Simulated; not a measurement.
# Er2BaNiN5, a composed functional: a self-consistent calculation at fixed positions

Program: an electronic-structure code (development build), plane waves with its own PAW datasets. The cell is a known structure type with other elements put in, then strained and with its atoms displaced. It was generated, and needn't be a real material.

## Input

Lengths are in Å, energies in eV and positions fractional. Keys for the starting density, mixing and convergence are left out.

```yaml
crystal:
  lattice:
    - [-0.012813, 5.962208, 0.001135]
    - [3.885906, -0.00838, 0.004953]
    - [1.929094, 2.975797, -5.834606]
  atoms:
    - { symbol: Er, position: [0.195167, 0.197511, 0.600386] }
    - { symbol: Er, position: [0.798754, 0.806684, 0.397062] }
    - { symbol: Ba, position: [0.504842, 0.989578, 0.008086] }
    - { symbol: Ni, position: [0.003744, 0.493351, 0.995086] }
    - { symbol: "N", position: [0.385422, 0.643391, 0.707006] }
    - { symbol: "N", position: [0.903996, 0.633294, 0.702111] }
    - { symbol: "N", position: [0.617, 0.351629, 0.293237] }
    - { symbol: "N", position: [0.092158, 0.356565, 0.299171] }
    - { symbol: "N", position: [0.991304, 0.994859, 0.010107] }
kpoints:
  mp_grid: { grid: [4, 5, 3], shift: [0.0, 0.0, 0.5] }
magnetization:
  spin_polarized: false
scf:
  occupations: { method: gaussian, width: 0.1078 }
  lower_state_search: standard
hamiltonian:
  pseudopotentials: { kind: paw }
  xc: { exchange: r2scan, correlation: pbesol }
basis:
  ecutwfc: 500
```

## Result

- Free energy: -37972.7582 eV per cell, -4219.1954 eV per atom (its zero depends on the PAW datasets)
- Energy extrapolated to zero smearing: -37972.6931 eV per cell
- Valence electrons: 97
- k-points at the start of the run: 31
- Spin: not polarised

Electrons near each atom are the smooth valence density's integral over a sphere (radii in Å: Er 1.40, Ba 1.40, Ni 1.38, N 1.02). The spheres may overlap, only waves up to 11 Å⁻¹ are summed, and the values aren't ionic charges.

| Atom | Electrons |
|---|---|
| Er 1 | 19.99 |
| Er 2 | 20.04 |
| Ba 3 | 7.37 |
| Ni 4 | 17.85 |
| N 5 | 4.62 |
| N 6 | 4.63 |
| N 7 | 4.64 |
| N 8 | 4.63 |
| N 9 | 4.83 |

Long-wave Fourier components of the smooth valence density, as its integral over the cell times exp(-iG·r), in electrons:

| h k l | d, Å | Re | Im |
|---|---|---|---|
| 0 0 1 | 5.838 | -7.81 | -0.39 |
| 1 0 0 | 5.311 | 26.6 | 0.46 |
| 1 0 1 | 5.309 | 26.0 | 0.82 |
| 0 1 0 | 3.690 | -4.97 | -0.56 |
| 0 1 1 | 3.684 | -5.44 | -1.35 |
| 1 -1 0 | 3.262 | 14.9 | 2.36 |
| 1 0 -1 | 3.260 | -12.6 | -0.63 |
| 1 0 2 | 3.258 | -11.6 | -0.12 |
| 1 1 1 | 3.249 | 15.8 | -0.11 |
| 2 0 1 | 2.981 | 35.2 | 0.88 |
| 0 0 2 | 2.919 | 16.8 | 0.25 |
| 1 -1 1 | 2.850 | -34.7 | -0.12 |
| 1 -1 -1 | 2.845 | -35.1 | 1.13 |
| 1 1 0 | 2.842 | -34.6 | -0.41 |

This state isn't known to be the ground state.
